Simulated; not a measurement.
# VPbF6, r2SCAN +U with spin-orbit coupling: a self-consistent calculation at fixed positions

Program: an electronic-structure code (development build), plane waves with its own PAW datasets. The cell is a known structure type with other elements put in, at an estimated volume. It was generated, and needn't be a real material.

## Input

Lengths are in Å, energies in eV and positions fractional. Keys for the starting density, mixing and convergence are left out.

```yaml
crystal:
  lattice:
    - [2.610795, 4.522026, 0.0]
    - [-2.610795, 4.522026, 0.0]
    - [-2.610795, 1.507339, 4.628149]
  atoms:
    - { symbol: V, position: [0.0, 0.0, 0.0], spin: 2, spin_axis: [-0.47268, 0.2729, 0.83791] }
    - { symbol: Pb, position: [0.5, 0.0, 0.5] }
    - { symbol: F, position: [0.239, 0.859, 0.76] }
    - { symbol: F, position: [0.902, 0.479, 0.76] }
    - { symbol: F, position: [0.619, 0.142, 0.76] }
    - { symbol: F, position: [0.761, 0.141, 0.24] }
    - { symbol: F, position: [0.098, 0.521, 0.24] }
    - { symbol: F, position: [0.381, 0.858, 0.24] }
kpoints:
  mp_grid: { grid: [4, 5, 4], shift: [0.0, 0.5, 0.0] }
magnetization:
  noncollinear: true
  spin_orbit: true
scf:
  occupations: { method: fermi_dirac }
hamiltonian:
  pseudopotentials: { kind: paw_fr }
  xc: r2scan
  hubbard:
    projectors: all-electron-ortho-atomic
    sites: [{ species: V, l: d, u_eff: 4.04 }]
basis:
  ecutwfc: 500
```

## Result

- Free energy: -19663.1737 eV per cell, -2457.8967 eV per atom (its zero depends on the PAW datasets)
- Energy extrapolated to zero smearing: -19663.1479 eV per cell
- Valence electrons: 69
- k-points at the start of the run: 42
- Spin: spinor wavefunctions
- Total spin moment of the cell: about (-1.3, 0.8, 2.4) μB

Electrons near each atom are the smooth valence density's integral over a sphere (radii in Å: V 1.40, Pb 1.40, F 0.96). The spheres may overlap, only waves up to 11 Å⁻¹ are summed, and the values aren't ionic charges. The spin moments are the program's own, under a smooth weight round each atom that overlaps its neighbours', so an atom can show some of a neighbour's spin and they needn't add up to the total.

| Atom | Electrons | Spin moment (x, y, z), μB |
|---|---|---|
| V 1 | 12.57 | -0.85, 0.49, 1.51 |
| Pb 2 | 12.18 | -0.10, 0.06, 0.18 |
| F 3 | 6.77 | -0.09, 0.05, 0.15 |
| F 4 | 6.77 | -0.08, 0.05, 0.15 |
| F 5 | 6.77 | -0.09, 0.05, 0.15 |
| F 6 | 6.77 | -0.09, 0.05, 0.15 |
| F 7 | 6.77 | -0.08, 0.05, 0.15 |
| F 8 | 6.77 | -0.09, 0.05, 0.15 |

Eigenvalues of the Hubbard occupation matrices (spin and orbital together):

- V 1 3d: 0.05 0.05 0.06 0.10 0.15 0.15 0.20 0.21 0.99 0.99

Long-wave Fourier components of the smooth valence density, as its integral over the cell times exp(-iG·r), in electrons:

| h k l | d, Å | Re | Im |
|---|---|---|---|
| 0 0 1 | 4.628 | 2.39 | 0.00 |
| 1 0 0 | 4.300 | 2.03 | 0.00 |
| 0 1 1 | 4.300 | 2.02 | 0.00 |
| 1 1 0 | 4.300 | 2.00 | 0.00 |
| 0 1 0 | 3.789 | 21.5 | 0.00 |
| 1 0 -1 | 3.789 | 21.5 | 0.00 |
| 1 1 1 | 3.789 | 21.4 | 0.00 |
| 1 1 -1 | 2.753 | 11.8 | 0.00 |
| 0 1 2 | 2.753 | 11.8 | 0.00 |
| 1 0 1 | 2.753 | 11.9 | 0.00 |
| 1 -1 -1 | 2.611 | -0.83 | 0.00 |
| 1 2 1 | 2.611 | -0.89 | 0.00 |
| 2 1 0 | 2.611 | -0.88 | 0.00 |
| 1 0 -2 | 2.366 | -0.10 | 0.00 |

A later search on this cell and these settings reached a lower state, so the state above isn't the ground state.
